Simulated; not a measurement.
# Co5Er, r2SCAN: a self-consistent calculation at fixed positions

Program: an electronic-structure code (development build), plane waves with its own PAW datasets. The cell is a known structure type with other elements put in, at an estimated volume. It was generated, and needn't be a real material.

## Input

Lengths are in Å, energies in eV and positions fractional. Keys for the starting density, mixing and convergence are left out.

```yaml
crystal:
  lattice:
    - [4.94639741, 0.0, 0.0]
    - [-2.4731982, 4.28370784, 0.0]
    - [0.0, 0.0, 3.98151485]
  atoms:
    - { symbol: Co, position: [0.3333, 0.6667, 0.0] }
    - { symbol: Co, position: [0.6666, 0.3333, 0.0] }
    - { symbol: Co, position: [0.5, 0.0, 0.5] }
    - { symbol: Co, position: [0.5, 0.5, 0.5] }
    - { symbol: Co, position: [0.0, 0.5, 0.5] }
    - { symbol: Er, position: [0.0, 0.0, 0.0] }
kpoints:
  mp_grid: { grid: [4, 4, 5], shift: [0.0, 0.0, 0.5] }
magnetization:
  spin_polarized: false
scf:
  occupations: { method: gaussian, width: 0.0821 }
  lower_state_search: standard
hamiltonian:
  pseudopotentials: { kind: paw }
  xc: r2scan
basis:
  ecutwfc: 500
```

## Result

- Free energy: -37751.8541 eV per cell, -6291.9757 eV per atom (its zero depends on the PAW datasets)
- Energy extrapolated to zero smearing: -37751.8141 eV per cell
- Valence electrons: 107
- k-points at the start of the run: 42 (the crystal's symmetry wasn't imposed)
- Spin: not polarised

Electrons near each atom are the smooth valence density's integral over a sphere (radii in Å: Co 1.39, Er 1.40). The spheres may overlap, only waves up to 11 Å⁻¹ are summed, and the values aren't ionic charges.

| Atom | Electrons |
|---|---|
| Co 1 | 16.87 |
| Co 2 | 16.87 |
| Co 3 | 16.88 |
| Co 4 | 16.87 |
| Co 5 | 16.87 |
| Er 6 | 19.99 |

Long-wave Fourier components of the smooth valence density, as its integral over the cell times exp(-iG·r), in electrons:

| h k l | d, Å | Re | Im |
|---|---|---|---|
| 0 1 0 | 4.284 | -11.6 | 0.00 |
| 1 0 0 | 4.284 | -11.6 | 0.00 |
| 1 -1 0 | 4.284 | -11.6 | 0.00 |
| 0 0 1 | 3.982 | 2.77 | 0.00 |
| 0 1 1 | 2.916 | 14.2 | 0.00 |
| 0 1 -1 | 2.916 | 14.2 | 0.00 |
| 1 0 1 | 2.916 | 14.2 | 0.00 |
| 1 0 -1 | 2.916 | 14.2 | 0.00 |
| 1 -1 1 | 2.916 | 14.2 | 0.00 |
| 1 -1 -1 | 2.916 | 14.2 | 0.00 |
| 1 1 0 | 2.473 | 23.7 | 0.01 |
| 1 -2 0 | 2.473 | 23.7 | 0.01 |
| 2 -1 0 | 2.473 | 23.7 | 0.01 |
| 0 2 0 | 2.142 | 31.1 | 0.00 |

This state isn't known to be the ground state.
